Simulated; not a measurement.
# Ge2Mg4, r2SCAN: a self-consistent calculation at fixed positions

Program: an electronic-structure code (development build), plane waves with its own PAW datasets. The cell is strained, with displaced atoms. It was generated, and needn't be a real material.

## Input

Lengths are in Å, energies in eV and positions fractional. Keys for the starting density, mixing and convergence are left out.

```yaml
crystal:
  lattice:
    - [-3.242997, 6.339724, 3.21752]
    - [3.310394, 0.005969, 3.27298]
    - [3.26483, 3.155012, 0.051533]
  atoms:
    - { symbol: Ge, position: [0.986193, 0.999807, 0.018248] }
    - { symbol: Ge, position: [0.531803, 0.47377, 0.002428] }
    - { symbol: Mg, position: [0.113468, 0.398174, 0.275707] }
    - { symbol: Mg, position: [0.670545, 0.995896, 0.151054] }
    - { symbol: Mg, position: [0.361373, 0.116453, 0.738192] }
    - { symbol: Mg, position: [0.880535, 0.675932, 0.702273] }
kpoints:
  mp_grid: { grid: [3, 5, 5], shift: [0.0, 0.0, 0.0] }
magnetization:
  spin_polarized: false
scf:
  occupations: { method: fermi_dirac }
  lower_state_search: "off"
hamiltonian:
  pseudopotentials: { kind: paw }
  xc: r2scan
basis:
  ecutwfc: 500
```

## Result

- Free energy: -16311.9980 eV per cell, -2718.6663 eV per atom (its zero depends on the PAW datasets)
- Energy extrapolated to zero smearing: -16311.9863 eV per cell
- Valence electrons: 68
- k-points at the start of the run: 38
- Spin: not polarised

Electrons near each atom are the smooth valence density's integral over a sphere (radii in Å: Ge 1.40, Mg 1.40). The spheres may overlap, only waves up to 11 Å⁻¹ are summed, and the values aren't ionic charges.

| Atom | Electrons |
|---|---|
| Ge 1 | 13.24 |
| Ge 2 | 13.09 |
| Mg 3 | 8.86 |
| Mg 4 | 9.14 |
| Mg 5 | 8.80 |
| Mg 6 | 9.03 |

Long-wave Fourier components of the smooth valence density, as the integral over the cell of the density times exp(-iG·r), in electrons:

| h k l | d, Å | Re | Im |
|---|---|---|---|
| 1 0 0 | 7.406 | 3.48 | 5.07 |
| 0 1 1 | 3.952 | 0.33 | -1.50 |
| 0 1 0 | 3.913 | 4.02 | -4.57 |
| 1 0 1 | 3.812 | -2.74 | 3.42 |
| 1 1 1 | 3.753 | 28.2 | -1.55 |
| 1 -1 0 | 3.744 | 18.4 | -3.75 |
| 2 0 0 | 3.703 | 17.0 | -1.19 |
| 0 0 1 | 3.675 | 22.1 | -0.26 |
| 1 -1 -1 | 3.270 | -8.97 | -2.70 |
| 1 1 0 | 3.233 | -4.61 | 8.95 |
| 2 0 1 | 3.161 | -9.23 | -7.12 |
| 2 -1 0 | 2.963 | 1.42 | 8.02 |
| 2 1 1 | 2.956 | -2.64 | 4.46 |
| 1 0 -1 | 2.940 | -5.23 | 9.14 |

This state isn't known to be the ground state.
